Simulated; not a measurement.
# Er2Ge2Ti2, PBE: a self-consistent calculation at fixed positions

Program: an electronic-structure code (development build), plane waves with its own PAW datasets. The cell matches entry 1526900 of the Crystallography Open Database, at 0.977 times its volume per atom.

## Input

Lengths are in Å, energies in eV and positions fractional. Keys for the starting density, mixing and convergence are left out.

```yaml
crystal:
  lattice:
    - [3.969848, 0.0, 0.0]
    - [0.0, 3.969848, 0.0]
    - [0.0, 0.0, 7.463434]
  atoms:
    - { symbol: Er, position: [0.25, 0.25, 0.657] }
    - { symbol: Er, position: [0.75, 0.75, 0.343] }
    - { symbol: Ge, position: [0.25, 0.25, 0.254] }
    - { symbol: Ge, position: [0.75, 0.75, 0.746] }
    - { symbol: Ti, position: [0.75, 0.25, 0.0] }
    - { symbol: Ti, position: [0.25, 0.75, 0.0] }
kpoints:
  mp_grid: { grid: [5, 5, 3], shift: [0.5, 0.5, 0.5] }
magnetization:
  spin_polarized: false
scf:
  occupations: { method: fermi_dirac }
  lower_state_search: "off"
hamiltonian:
  pseudopotentials: { kind: paw }
  xc: pbe
basis:
  ecutwfc: 420
```

## Result

- Free energy: -37764.9616 eV per cell, -6294.1603 eV per atom (its zero depends on the PAW datasets)
- Energy extrapolated to zero smearing: -37764.3697 eV per cell
- Valence electrons: 96
- k-points at the start of the run: 12
- Spin: not polarised

Electrons near each atom are the smooth valence density's integral over a sphere (radii in Å: Er 1.40, Ge 1.40, Ti 1.40). The spheres may overlap, only waves up to 11 Å⁻¹ are summed, and the values aren't ionic charges.

| Atom | Electrons |
|---|---|
| Er 1 | 20.08 |
| Er 2 | 20.08 |
| Ge 3 | 13.26 |
| Ge 4 | 13.26 |
| Ti 5 | 10.95 |
| Ti 6 | 10.95 |

Long-wave Fourier components of the smooth valence density, as its integral over the cell times exp(-iG·r), in electrons:

| h k l | d, Å | Re | Im |
|---|---|---|---|
| 0 0 1 | 7.463 | -1.11 | 0.00 |
| 0 0 2 | 3.732 | -17.7 | 0.00 |
| 0 1 1 | 3.505 | 5.48 | 0.00 |
| 0 1 -1 | 3.505 | -5.48 | 0.00 |
| 1 0 1 | 3.505 | 5.48 | 0.00 |
| 1 0 -1 | 3.505 | -5.48 | 0.00 |
| 1 1 0 | 2.807 | -32.8 | 0.00 |
| 1 -1 0 | 2.807 | 32.8 | 0.00 |
| 0 1 2 | 2.719 | -24.0 | 0.00 |
| 0 1 -2 | 2.719 | 24.0 | 0.00 |
| 1 0 2 | 2.719 | -24.0 | 0.00 |
| 1 0 -2 | 2.719 | 24.0 | 0.00 |
| 1 1 1 | 2.627 | 28.0 | 0.00 |
| 1 1 -1 | 2.627 | 28.0 | 0.00 |

This state isn't known to be the ground state.
